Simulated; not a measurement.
# Au2Ag4I4Se2, r2SCAN: a self-consistent calculation at fixed positions

Program: an electronic-structure code (development build), plane waves with its own PAW datasets. The cell is a known structure type with other elements put in, then strained and with its atoms displaced. It was generated, and needn't be a real material.

## Input

Lengths are in Å, energies in eV and positions fractional. Keys for the starting density, mixing and convergence are left out.

```yaml
crystal:
  lattice:
    - [0.012798, 7.455744, -0.348878]
    - [6.940808, -3.716013, 0.109945]
    - [0.066182, 0.331744, -7.402212]
  atoms:
    - { symbol: Au, position: [0.00422, 0.993242, 0.081868] }
    - { symbol: Au, position: [0.980026, 0.005671, 0.5787] }
    - { symbol: Ag, position: [0.505279, 0.6795, 0.245965] }
    - { symbol: Ag, position: [0.509349, 0.329076, 0.719762] }
    - { symbol: Ag, position: [0.815975, 0.322405, 0.239769] }
    - { symbol: Ag, position: [0.182858, 0.672095, 0.723739] }
    - { symbol: I, position: [0.435287, 0.308548, 0.340976] }
    - { symbol: I, position: [0.569626, 0.695028, 0.817323] }
    - { symbol: I, position: [0.134548, 0.713335, 0.324157] }
    - { symbol: I, position: [0.879282, 0.313171, 0.822034] }
    - { symbol: Se, position: [0.769368, 0.998483, 0.332374] }
    - { symbol: Se, position: [0.238204, 0.000916, 0.820742] }
kpoints:
  mp_grid: { grid: [3, 3, 3], shift: [0.0, 0.5, 0.5] }
magnetization:
  spin_polarized: false
scf:
  occupations: { method: fermi_dirac, width: 0.0148 }
  lower_state_search: "off"
hamiltonian:
  pseudopotentials: { kind: paw }
  xc: r2scan
basis:
  ecutwfc: 500
```

## Result

- Free energy: -97811.8093 eV per cell, -8150.9841 eV per atom (its zero depends on the PAW datasets)
- Energy extrapolated to zero smearing: -97811.8041 eV per cell
- Valence electrons: 214
- k-points at the start of the run: 14
- Spin: not polarised

Electrons near each atom are the smooth valence density's integral over a sphere (radii in Å: Au 1.40, Ag 1.40, I 1.40, Se 1.40). The spheres may overlap, only waves up to 11 Å⁻¹ are summed, and the values aren't ionic charges.

| Atom | Electrons |
|---|---|
| Au 1 | 17.81 |
| Au 2 | 17.66 |
| Ag 3 | 17.98 |
| Ag 4 | 18.00 |
| Ag 5 | 17.95 |
| Ag 6 | 17.99 |
| I 7 | 15.08 |
| I 8 | 15.05 |
| I 9 | 15.05 |
| I 10 | 15.06 |
| Se 11 | 15.20 |
| Se 12 | 15.09 |

Long-wave Fourier components of the smooth valence density, as its integral over the cell times exp(-iG·r), in electrons:

| h k l | d, Å | Re | Im |
|---|---|---|---|
| 0 0 1 | 7.378 | -7.91 | 0.86 |
| 0 1 0 | 6.946 | 12.3 | 1.24 |
| 1 0 0 | 6.560 | 9.79 | 2.73 |
| 1 -1 0 | 6.548 | 11.8 | 0.47 |
| 1 0 1 | 5.135 | 27.9 | 2.21 |
| 0 1 1 | 5.104 | 2.50 | -1.52 |
| 1 -1 1 | 5.082 | 20.2 | 0.74 |
| 0 1 -1 | 5.013 | -0.62 | 4.39 |
| 1 -1 -1 | 4.731 | -22.2 | 2.87 |
| 1 0 -1 | 4.699 | -20.4 | 2.92 |
| 1 1 0 | 3.934 | 72.5 | -0.57 |
| 1 -2 0 | 3.927 | 70.1 | 0.46 |
| 2 -1 0 | 3.716 | -64.1 | 5.20 |
| 0 0 2 | 3.689 | -81.7 | 22.7 |

This state isn't known to be the ground state.
